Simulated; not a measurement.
# F6VHf, r2SCAN +U: a self-consistent calculation at fixed positions

Program: an electronic-structure code (development build), plane waves with its own PAW datasets. The cell is a slab in vacuum. It was generated, and needn't be a real material.

## Input

Lengths are in Å, energies in eV and positions fractional. Keys for the starting density, mixing and convergence are left out.

```yaml
crystal:
  lattice:
    - [5.703725, 0.0, 0.0]
    - [-2.751188, 4.93607, 0.0]
    - [0.0, 0.0, 15.52247]
  atoms:
    - { symbol: F, position: [0.214032, 0.806215, 0.033967] }
    - { symbol: F, position: [0.549299, 0.507848, 0.18794] }
    - { symbol: F, position: [0.047438, 0.491559, 0.18594] }
    - { symbol: F, position: [0.728212, 0.797399, 0.038675] }
    - { symbol: F, position: [0.222383, 0.301934, 0.03016] }
    - { symbol: F, position: [0.582396, 0.02646, 0.188269] }
    - { symbol: V, position: [0.376461, 0.651586, 0.116175] }
    - { symbol: Hf, position: [0.745615, 0.35131, 0.263712] }
kpoints:
  mp_grid: { grid: [4, 4, 1], shift: [0.5, 0.0, 0.0] }
magnetization:
  spin_polarized: true
scf:
  occupations: { method: gaussian, width: 0.2525 }
hamiltonian:
  pseudopotentials: { kind: paw }
  xc: r2scan
  hubbard:
    projectors: all-electron-ortho-atomic
    sites: [{ species: V, l: d, u_eff: 6.48 }]
basis:
  ecutwfc: 500
```

## Result

- Free energy: -23504.5594 eV per cell, -2938.0699 eV per atom (its zero depends on the PAW datasets)
- Energy extrapolated to zero smearing: -23504.4791 eV per cell
- Valence electrons: 81
- k-points at the start of the run: 8
- Spin: collinear
- Total spin moment of the cell: about 3.0 μB

Electrons near each atom are the smooth valence density's integral over a sphere (radii in Å: F 0.96, V 1.40, Hf 1.40). The spheres may overlap, only waves up to 11 Å⁻¹ are summed, and the values aren't ionic charges. The spin moments are the program's own, from other spheres that don't overlap.

| Atom | Electrons | Spin moment, μB |
|---|---|---|
| F 1 | 6.62 | -0.15 |
| F 2 | 6.78 | 0.01 |
| F 3 | 6.82 | 0.01 |
| F 4 | 6.57 | -0.24 |
| F 5 | 6.53 | -0.34 |
| F 6 | 6.75 | 0.02 |
| V 7 | 12.05 | 1.64 |
| Hf 8 | 23.98 | 0.23 |

Eigenvalues of the Hubbard occupation matrices (spin up; spin down):

- V 7 3d: 0.11 0.15 0.28 0.99 0.99; 0.03 0.04 0.06 0.11 0.16

Long-wave Fourier components of the smooth valence density, as its integral over the cell times exp(-iG·r), in electrons:

| h k l | d, Å | Re | Im |
|---|---|---|---|
| 0 0 1 | 15.523 | 36.0 | -57.0 |
| 0 0 2 | 7.761 | -17.4 | -30.4 |
| 0 0 3 | 5.174 | -2.76 | 7.96 |
| 1 0 0 | 4.982 | -11.9 | 11.4 |
| 0 1 0 | 4.936 | -23.1 | -3.82 |
| 1 -1 0 | 4.895 | -18.4 | 1.99 |
| 1 0 1 | 4.744 | 12.8 | -1.84 |
| 1 0 -1 | 4.744 | -24.3 | -22.4 |
| 0 1 1 | 4.704 | -14.6 | 34.9 |
| 0 1 -1 | 4.704 | 7.06 | -8.68 |
| 1 -1 1 | 4.668 | 0.76 | 33.6 |
| 1 -1 -1 | 4.668 | 7.31 | -10.0 |
| 1 0 2 | 4.193 | -4.70 | -19.0 |
| 1 0 -2 | 4.193 | 15.4 | -38.8 |

This state isn't known to be the ground state.
